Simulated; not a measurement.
# Bi2Ba2O6, r2SCAN: a self-consistent calculation at fixed positions

Program: an electronic-structure code (development build), plane waves with its own PAW datasets. The cell is a slab in vacuum. It was generated, and needn't be a real material.

## Input

Lengths are in Å, energies in eV and positions fractional. Keys for the starting density, mixing and convergence are left out.

```yaml
crystal:
  lattice:
    - [6.16831, 0.0, 0.0]
    - [3.109923, -5.303781, 0.0]
    - [0.0, 0.0, 21.14776257]
  atoms:
    - { symbol: Bi, position: [0.786292, 0.826826, 0.5192152] }
    - { symbol: Bi, position: [0.454945, 0.480581, 0.40193377] }
    - { symbol: Ba, position: [0.129559, 0.142694, 0.46506966] }
    - { symbol: Ba, position: [0.444721, 0.49403, 0.58314176] }
    - { symbol: O, position: [0.926443, 0.03951, 0.5751985] }
    - { symbol: O, position: [0.166932, 0.596744, 0.46666297] }
    - { symbol: O, position: [0.640922, 0.586301, 0.46796774] }
    - { symbol: O, position: [0.402304, 0.061371, 0.57834607] }
    - { symbol: O, position: [0.929242, 0.51822, 0.59806623] }
    - { symbol: O, position: [0.62595, 0.129128, 0.44496834] }
kpoints:
  mp_grid: { grid: [4, 4, 1], shift: [0.5, 0.0, 0.0] }
magnetization:
  spin_polarized: false
scf:
  occupations: { method: fermi_dirac }
  lower_state_search: "off"
hamiltonian:
  pseudopotentials: { kind: paw }
  xc: r2scan
efield:
  axis: 3
  dipole_correction: true
basis:
  ecutwfc: 500
```

## Result

- Free energy: -40160.6038 eV per cell, -4016.0604 eV per atom (its zero depends on the PAW datasets)
- Energy extrapolated to zero smearing: -40160.5124 eV per cell
- Valence electrons: 86
- k-points at the start of the run: 8
- Spin: not polarised

Electrons near each atom are the smooth valence density's integral over a sphere (radii in Å: Bi 1.40, Ba 1.40, O 0.95). The spheres may overlap, only waves up to 11 Å⁻¹ are summed, and the values aren't ionic charges.

| Atom | Electrons |
|---|---|
| Bi 1 | 12.65 |
| Bi 2 | 12.99 |
| Ba 3 | 7.31 |
| Ba 4 | 7.28 |
| O 5 | 5.47 |
| O 6 | 5.67 |
| O 7 | 5.64 |
| O 8 | 5.42 |
| O 9 | 5.38 |
| O 10 | 5.65 |

Long-wave Fourier components of the smooth valence density, as its integral over the cell times exp(-iG·r), in electrons:

| h k l | d, Å | Re | Im |
|---|---|---|---|
| 0 0 1 | 21.148 | -77.5 | 0.69 |
| 0 0 2 | 10.574 | 55.1 | -1.10 |
| 0 0 3 | 7.049 | -27.1 | 0.73 |
| 1 1 0 | 5.343 | 3.22 | 11.9 |
| 1 0 0 | 5.321 | -9.43 | 6.26 |
| 0 1 0 | 5.304 | -8.99 | 2.63 |
| 0 0 4 | 5.287 | 2.43 | 0.90 |
| 1 1 1 | 5.181 | 0.81 | -18.3 |
| 1 1 -1 | 5.181 | -3.77 | -3.17 |
| 1 0 1 | 5.160 | 4.36 | 0.79 |
| 1 0 -1 | 5.160 | 10.2 | -14.0 |
| 0 1 1 | 5.144 | 4.47 | 2.28 |
| 0 1 -1 | 5.144 | 8.11 | -8.95 |
| 1 1 2 | 4.769 | -6.24 | 19.8 |

This state isn't known to be the ground state.
